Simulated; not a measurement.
# AuF5Cu, PBE: a self-consistent calculation at fixed positions

Program: an electronic-structure code (development build), plane waves with its own PAW datasets. The cell is strained, with displaced atoms. It was generated, and needn't be a real material.

## Input

Lengths are in Å, energies in eV and positions fractional. Keys for the starting density, mixing and convergence are left out.

```yaml
crystal:
  lattice:
    - [5.61837, -0.015199, 0.017653]
    - [0.018959, 5.068425, -0.041243]
    - [-0.559416, -1.164792, 3.464286]
  atoms:
    - { symbol: Au, position: [0.013082, 0.998904, 0.996811] }
    - { symbol: F, position: [0.127446, 0.273907, 0.807538] }
    - { symbol: F, position: [0.868694, 0.724244, 0.199228] }
    - { symbol: F, position: [0.50931, 0.491356, 0.485714] }
    - { symbol: F, position: [0.694836, 0.138499, 0.903319] }
    - { symbol: F, position: [0.316294, 0.855756, 0.118159] }
    - { symbol: Cu, position: [0.503541, 0.496157, 0.998151] }
kpoints:
  mp_grid: { grid: [3, 4, 5], shift: [0.5, 0.5, 0.5] }
magnetization:
  spin_polarized: false
scf:
  occupations: { method: fermi_dirac }
  lower_state_search: "off"
hamiltonian:
  pseudopotentials: { kind: paw }
  xc: pbe
basis:
  ecutwfc: 420
```

## Result

- Free energy: -23810.9109 eV per cell, -3401.5587 eV per atom (its zero depends on the PAW datasets)
- Energy extrapolated to zero smearing: -23810.8666 eV per cell
- Valence electrons: 73
- k-points at the start of the run: 30
- Spin: not polarised

Electrons near each atom are the smooth valence density's integral over a sphere (radii in Å: Au 1.40, F 0.96, Cu 1.40). The spheres may overlap, only waves up to 11 Å⁻¹ are summed, and the values aren't ionic charges.

| Atom | Electrons |
|---|---|
| Au 1 | 18.25 |
| F 2 | 6.70 |
| F 3 | 6.66 |
| F 4 | 6.73 |
| F 5 | 6.69 |
| F 6 | 6.72 |
| Cu 7 | 18.79 |

Long-wave Fourier components of the smooth valence density, as its integral over the cell times exp(-iG·r), in electrons:

| h k l | d, Å | Re | Im |
|---|---|---|---|
| 1 0 0 | 5.550 | -3.60 | -0.24 |
| 0 1 0 | 4.791 | -1.76 | -0.50 |
| 1 -1 0 | 3.719 | 30.7 | -1.94 |
| 1 1 0 | 3.540 | 30.1 | -1.23 |
| 0 0 1 | 3.456 | 34.9 | -0.80 |
| 0 1 -1 | 3.374 | -7.86 | -0.86 |
| 1 0 -1 | 3.163 | 0.94 | -1.61 |
| 1 1 -1 | 3.045 | 21.8 | -0.58 |
| 2 0 0 | 2.775 | 21.7 | -2.49 |
| 1 0 1 | 2.748 | 2.41 | 0.48 |
| 1 -1 1 | 2.745 | 4.13 | 0.14 |
| 2 -1 0 | 2.455 | 1.96 | 0.16 |
| 0 1 1 | 2.449 | 18.5 | -0.11 |
| 0 2 0 | 2.395 | 15.8 | 1.09 |

This state isn't known to be the ground state.
